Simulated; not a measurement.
# IO6H3, a composed functional: a self-consistent calculation at fixed positions

Program: an electronic-structure code (development build), plane waves with its own PAW datasets. The cell is a crystal's, with a point defect. It was generated, and needn't be a real material.

## Input

Lengths are in Å, energies in eV and positions fractional. Keys for the starting density, mixing and convergence are left out.

```yaml
crystal:
  lattice:
    - [4.833721, -0.001109, -0.016065]
    - [2.351324, 4.80239, -0.021212]
    - [1.30411, 1.965903, 5.087445]
  atoms:
    - { symbol: I, position: [0.519631, 0.525613, 0.478932] }
    - { symbol: O, position: [0.774305, 0.429301, 0.736277] }
    - { symbol: O, position: [0.540909, 0.889714, 0.317278] }
    - { symbol: O, position: [0.508308, 0.125851, 0.666113] }
    - { symbol: H, position: [0.688465, 0.132777, 0.702212] }
    - { symbol: O, position: [0.272591, 0.577032, 0.240395] }
    - { symbol: O, position: [0.869927, 0.344895, 0.270351] }
    - { symbol: H, position: [0.935436, 0.271933, 0.439635] }
    - { symbol: O, position: [0.170506, 0.670192, 0.702195] }
    - { symbol: H, position: [0.204538, 0.552012, 0.886509] }
kpoints:
  mp_grid: { grid: [4, 4, 4], shift: [0.5, 0.5, 0.0] }
magnetization:
  spin_polarized: false
scf:
  occupations: { method: fermi_dirac, width: 0.0198 }
  lower_state_search: "off"
hamiltonian:
  pseudopotentials: { kind: paw }
  xc: { exchange: { rpw86: 0.41, rpbe: 0.59 }, correlation: pbe }
basis:
  ecutwfc: 420
```

## Result

- Free energy: -10996.6109 eV per cell, -1099.6611 eV per atom (its zero depends on the PAW datasets)
- Energy extrapolated to zero smearing: -10996.6043 eV per cell
- Valence electrons: 56
- k-points at the start of the run: 32
- Spin: not polarised

Electrons near each atom are the smooth valence density's integral over a sphere (radii in Å: I 1.40, O 0.95, H 0.66). The spheres may overlap, only waves up to 11 Å⁻¹ are summed, and the values aren't ionic charges.

| Atom | Electrons |
|---|---|
| I 1 | 16.72 |
| O 2 | 5.56 |
| O 3 | 5.56 |
| O 4 | 5.79 |
| H 5 | 1.15 |
| O 6 | 5.56 |
| O 7 | 5.84 |
| H 8 | 1.20 |
| O 9 | 5.84 |
| H 10 | 1.02 |

Long-wave Fourier components of the smooth valence density, as its integral over the cell times exp(-iG·r), in electrons:

| h k l | d, Å | Re | Im |
|---|---|---|---|
| 0 0 1 | 5.097 | -21.0 | -1.32 |
| 0 1 0 | 4.485 | -19.8 | 1.11 |
| 1 0 0 | 4.334 | -15.9 | 2.66 |
| 0 1 1 | 4.192 | 11.8 | 0.57 |
| 1 1 0 | 3.986 | 12.2 | -2.53 |
| 1 1 1 | 3.927 | -15.5 | 3.05 |
| 1 0 1 | 3.401 | 12.4 | -1.17 |
| 1 0 -1 | 3.211 | 13.6 | -3.93 |
| 0 1 -1 | 2.893 | 5.08 | -1.97 |
| 1 1 -1 | 2.692 | -1.00 | 2.18 |
| 0 1 2 | 2.662 | -3.22 | -0.31 |
| 1 2 1 | 2.647 | 0.58 | -1.10 |
| 1 -1 0 | 2.645 | -9.07 | 2.74 |
| 1 1 2 | 2.638 | 13.0 | -1.54 |

This state isn't known to be the ground state.
